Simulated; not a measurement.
# ZnGeLi2, PBE0: a self-consistent calculation at fixed positions

Program: an electronic-structure code (development build), plane waves with its own PAW datasets. The cell matches entry 1528672 of the Crystallography Open Database, at 1.030 times its volume per atom.

## Input

Lengths are in Å, energies in eV and positions fractional. Keys for the starting density, mixing and convergence are left out.

```yaml
crystal:
  lattice:
    - [0.0, 3.087419, 3.087419]
    - [3.087419, 0.0, 3.087419]
    - [3.087419, 3.087419, 0.0]
  atoms:
    - { symbol: Zn, position: [0.75, 0.75, 0.75] }
    - { symbol: Ge, position: [0.5, 0.5, 0.5] }
    - { symbol: Li, position: [0.0, 0.0, 0.0] }
    - { symbol: Li, position: [0.25, 0.25, 0.25] }
kpoints:
  mp_grid: { grid: [3, 3, 3], shift: [0, 0, 0] }
magnetization:
  spin_polarized: false
scf:
  occupations: { method: fermi_dirac }
hamiltonian:
  pseudopotentials: { kind: paw }
  xc: pbe0
basis:
  ecutwfc: 420
```

## Result

The hybrid ran on the mesh above. Its free energy and density were then corrected to a 5×5×5 mesh, by adding the change that a PBE run showed between the two meshes.

- Free energy: -8025.7586 eV per cell, -2006.4396 eV per atom (its zero depends on the PAW datasets)
- Valence electrons: 32
- k-points at the start of the run: 4
- Spin: not polarised

Electrons near each atom are the smooth valence density's integral over a sphere (radii in Å: Zn 1.40, Ge 1.40, Li 1.40). The spheres may overlap, only waves up to 11 Å⁻¹ are summed, and the values aren't ionic charges.

| Atom | Electrons |
|---|---|
| Zn 1 | 11.24 |
| Ge 2 | 13.02 |
| Li 3 | 2.71 |
| Li 4 | 2.79 |

Long-wave Fourier components of the smooth valence density, as the integral over the cell of the density times exp(-iG·r), in electrons:

| h k l | d, Å | Re | Im |
|---|---|---|---|
| 0 0 1 | 3.565 | -8.66 | 7.18 |
| 0 1 0 | 3.565 | -8.66 | 7.18 |
| 1 0 0 | 3.565 | -8.66 | 7.18 |
| 1 1 1 | 3.565 | -8.66 | -7.18 |
| 0 1 1 | 3.087 | 1.28 | 0.00 |
| 1 0 1 | 3.087 | 1.28 | 0.00 |
| 1 1 0 | 3.087 | 1.28 | 0.00 |
| 0 1 -1 | 2.183 | 17.7 | 0.00 |
| 1 0 -1 | 2.183 | 17.7 | 0.00 |
| 1 1 2 | 2.183 | 17.7 | 0.00 |
| 1 2 1 | 2.183 | 17.7 | 0.00 |
| 1 -1 0 | 2.183 | 17.7 | 0.00 |
| 2 1 1 | 2.183 | 17.7 | 0.00 |
| 0 1 2 | 1.862 | -5.37 | -4.57 |

This state isn't known to be the ground state.
